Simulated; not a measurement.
# Na2Mo2Sb2, a composed functional: a self-consistent calculation at fixed positions

Program: an electronic-structure code (development build), plane waves with its own PAW datasets. The cell is a known structure type with other elements put in, at an estimated volume. It was generated, and needn't be a real material.

## Input

Lengths are in Å, energies in eV and positions fractional. Keys for the starting density, mixing and convergence are left out.

```yaml
crystal:
  lattice:
    - [4.225589, 0.0, 0.0]
    - [-2.112795, 3.659472, 0.0]
    - [0.0, 0.0, 9.772838]
  atoms:
    - { symbol: Na, position: [0.0, 0.0, 0.0] }
    - { symbol: Na, position: [0.0, 0.0, 0.5] }
    - { symbol: Mo, position: [0.3333, 0.6667, 0.75] }
    - { symbol: Mo, position: [0.6666, 0.3333, 0.25] }
    - { symbol: Sb, position: [0.3333, 0.6667, 0.25] }
    - { symbol: Sb, position: [0.6666, 0.3333, 0.75] }
kpoints:
  mp_grid: { grid: [3, 3, 1], shift: [0, 0, 0] }
magnetization:
  spin_polarized: false
scf:
  occupations: { method: fermi_dirac }
hamiltonian:
  pseudopotentials: { kind: paw }
  xc:
    exchange: pbe
    correlation: pbe
    exx: { coeff: 0.176, omega: 0.267 }
basis:
  ecutwfc: 420
```

## Result

The hybrid ran on the mesh above. Its free energy and density were then corrected to a 5×5×2 mesh, by adding the change that a PBE run showed between the two meshes.

- Free energy: -25856.1413 eV per cell, -4309.3569 eV per atom (its zero depends on the PAW datasets)
- Valence electrons: 76
- k-points at the start of the run: 4
- Spin: not polarised

Electrons near each atom are the smooth valence density's integral over a sphere (radii in Å: Na 1.40, Mo 1.40, Sb 1.40). The spheres may overlap, only waves up to 11 Å⁻¹ are summed, and the values aren't ionic charges.

| Atom | Electrons |
|---|---|
| Na 1 | 8.25 |
| Na 2 | 8.25 |
| Mo 3 | 12.94 |
| Mo 4 | 12.94 |
| Sb 5 | 13.64 |
| Sb 6 | 13.64 |

Long-wave Fourier components of the smooth valence density, as its integral over the cell times exp(-iG·r), in electrons:

| h k l | d, Å | Re | Im |
|---|---|---|---|
| 0 0 2 | 4.886 | -30.5 | 0.00 |
| 0 1 0 | 3.659 | -5.27 | 0.00 |
| 1 -1 0 | 3.659 | -5.28 | -0.01 |
| 1 0 0 | 3.659 | -5.28 | -0.01 |
| 0 1 1 | 3.427 | 1.84 | 0.00 |
| 0 1 -1 | 3.427 | -1.84 | 0.00 |
| 1 -1 1 | 3.427 | 1.84 | 0.00 |
| 1 -1 -1 | 3.427 | -1.84 | 0.00 |
| 1 0 1 | 3.427 | -1.84 | 0.00 |
| 1 0 -1 | 3.427 | 1.84 | 0.00 |
| 0 1 2 | 2.929 | 29.5 | 0.00 |
| 0 1 -2 | 2.929 | 29.5 | 0.00 |
| 1 -1 2 | 2.929 | 29.5 | 0.01 |
| 1 -1 -2 | 2.929 | 29.5 | 0.01 |

This state isn't known to be the ground state.
